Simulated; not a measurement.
# Ge2Pt6, r2SCAN with spin-orbit coupling: a self-consistent calculation at fixed positions

Program: an electronic-structure code (development build), plane waves with its own PAW datasets. The cell is a known structure type with other elements put in, at an estimated volume. It was generated, and needn't be a real material.

## Input

Lengths are in Å, energies in eV and positions fractional. Keys for the starting density, mixing and convergence are left out.

```yaml
crystal:
  lattice:
    - [4.503204, 0.0, 0.0]
    - [-2.251602, 3.89989, 0.0]
    - [0.0, 0.0, 7.961216]
  atoms:
    - { symbol: Ge, position: [0.3333, 0.6667, 0.25] }
    - { symbol: Ge, position: [0.6666, 0.3333, 0.75] }
    - { symbol: Pt, position: [0.0, 0.0, 0.25] }
    - { symbol: Pt, position: [0.0, 0.0, 0.75] }
    - { symbol: Pt, position: [0.3333, 0.6667, 0.583] }
    - { symbol: Pt, position: [0.6666, 0.3333, 0.083] }
    - { symbol: Pt, position: [0.3333, 0.6667, 0.917] }
    - { symbol: Pt, position: [0.6667, 0.3334, 0.417] }
kpoints:
  mp_grid: { grid: [5, 5, 3], shift: [0.0, 0.0, 0.0] }
magnetization:
  noncollinear: true
  spin_orbit: true
scf:
  occupations: { method: fermi_dirac }
hamiltonian:
  pseudopotentials: { kind: paw_fr }
  xc: r2scan
basis:
  ecutwfc: 500
```

## Result

- Free energy: -83672.0248 eV per cell, -10459.0031 eV per atom (its zero depends on the PAW datasets)
- Energy extrapolated to zero smearing: -83671.9556 eV per cell
- Valence electrons: 136
- k-points at the start of the run: 38
- Spin: spinor wavefunctions, with every site's spin moment under 0.01 μB

Electrons near each atom are the smooth valence density's integral over a sphere (radii in Å: Ge 1.40, Pt 1.40). The spheres may overlap, only waves up to 11 Å⁻¹ are summed, and the values aren't ionic charges.

| Atom | Electrons |
|---|---|
| Ge 1 | 13.00 |
| Ge 2 | 13.00 |
| Pt 3 | 16.94 |
| Pt 4 | 16.94 |
| Pt 5 | 16.89 |
| Pt 6 | 16.89 |
| Pt 7 | 16.89 |
| Pt 8 | 16.89 |

Long-wave Fourier components of the smooth valence density, as its integral over the cell times exp(-iG·r), in electrons:

| h k l | d, Å | Re | Im |
|---|---|---|---|
| 0 0 2 | 3.981 | -21.6 | 0.00 |
| 0 1 0 | 3.900 | -10.8 | 0.00 |
| 1 0 0 | 3.900 | -10.8 | -0.01 |
| 1 -1 0 | 3.900 | -10.8 | -0.01 |
| 0 1 1 | 3.502 | -3.20 | 0.00 |
| 0 1 -1 | 3.502 | 3.21 | -0.01 |
| 1 0 1 | 3.502 | 3.20 | -0.01 |
| 1 0 -1 | 3.502 | -3.21 | 0.00 |
| 1 -1 1 | 3.502 | -3.21 | 0.00 |
| 1 -1 -1 | 3.502 | 3.21 | 0.00 |
| 0 1 2 | 2.786 | -21.1 | 0.00 |
| 0 1 -2 | 2.786 | -21.1 | 0.01 |
| 1 0 2 | 2.786 | -21.1 | 0.01 |
| 1 0 -2 | 2.786 | -21.1 | 0.00 |

This state isn't known to be the ground state.
